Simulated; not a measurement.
# KAlS2O8, r2SCAN: a self-consistent calculation at fixed positions

Program: an electronic-structure code (development build), plane waves with its own PAW datasets. The cell is a slab in vacuum. It was generated, and needn't be a real material.

## Input

Lengths are in Å, energies in eV and positions fractional. Keys for the starting density, mixing and convergence are left out.

```yaml
crystal:
  lattice:
    - [4.663877, 0.0, 0.0]
    - [-2.335274, -8.970753, 0.0]
    - [0.0, 0.0, 19.6221986]
  atoms:
    - { symbol: K, position: [0.932325, 0.04091, 0.44823479] }
    - { symbol: Al, position: [0.693445, 0.627133, 0.52453458] }
    - { symbol: S, position: [0.369192, 0.942871, 0.53963619] }
    - { symbol: S, position: [0.079107, 0.3718, 0.51529394] }
    - { symbol: O, position: [0.468429, 0.094999, 0.50733575] }
    - { symbol: O, position: [0.964441, 0.181599, 0.55692892] }
    - { symbol: O, position: [0.027056, 0.853652, 0.56233192] }
    - { symbol: O, position: [0.92447, 0.689362, 0.43318286] }
    - { symbol: O, position: [0.437451, 0.786187, 0.50001424] }
    - { symbol: O, position: [0.27126, 0.375613, 0.43503474] }
    - { symbol: O, position: [0.335297, 0.490242, 0.56681715] }
    - { symbol: O, position: [0.840682, 0.425922, 0.50967893] }
kpoints:
  mp_grid: { grid: [4, 2, 1], shift: [0.5, 0.0, 0.0] }
magnetization:
  spin_polarized: false
scf:
  occupations: { method: fermi_dirac, width: 0.0364 }
hamiltonian:
  pseudopotentials: { kind: paw }
  xc: r2scan
efield:
  axis: 3
  dipole_correction: true
basis:
  ecutwfc: 500
```

## Result

- Free energy: -8429.1691 eV per cell, -702.4308 eV per atom (its zero depends on the PAW datasets)
- Energy extrapolated to zero smearing: -8429.1413 eV per cell
- Valence electrons: 72
- k-points at the start of the run: 4
- Spin: not polarised

Electrons near each atom are the smooth valence density's integral over a sphere (radii in Å: K 1.40, Al 1.40, S 1.32, O 0.95). The spheres may overlap, only waves up to 11 Å⁻¹ are summed, and the values aren't ionic charges.

| Atom | Electrons |
|---|---|
| K 1 | 7.88 |
| Al 2 | 1.78 |
| S 3 | 6.96 |
| S 4 | 7.77 |
| O 5 | 5.77 |
| O 6 | 5.45 |
| O 7 | 5.63 |
| O 8 | 5.31 |
| O 9 | 5.58 |
| O 10 | 5.47 |
| O 11 | 5.68 |
| O 12 | 6.14 |

Long-wave Fourier components of the smooth valence density, as its integral over the cell times exp(-iG·r), in electrons:

| h k l | d, Å | Re | Im |
|---|---|---|---|
| 0 0 1 | 19.622 | -68.0 | 2.24 |
| 0 0 2 | 9.811 | 56.8 | -4.19 |
| 0 1 0 | 8.971 | 2.22 | -2.40 |
| 0 1 1 | 8.159 | -2.03 | 3.06 |
| 0 1 -1 | 8.159 | -2.64 | 1.82 |
| 0 1 2 | 6.620 | 2.01 | -3.58 |
| 0 1 -2 | 6.620 | 3.19 | -1.46 |
| 0 0 3 | 6.541 | -41.0 | 5.61 |
| 0 1 3 | 5.285 | -2.02 | 3.75 |
| 0 1 -3 | 5.285 | -3.72 | 1.35 |
| 0 0 4 | 4.905 | 23.9 | -6.42 |
| 1 -1 0 | 4.514 | 1.76 | 6.49 |
| 1 0 0 | 4.513 | 10.9 | -6.72 |
| 0 2 0 | 4.485 | 5.13 | 7.02 |

This state isn't known to be the ground state.
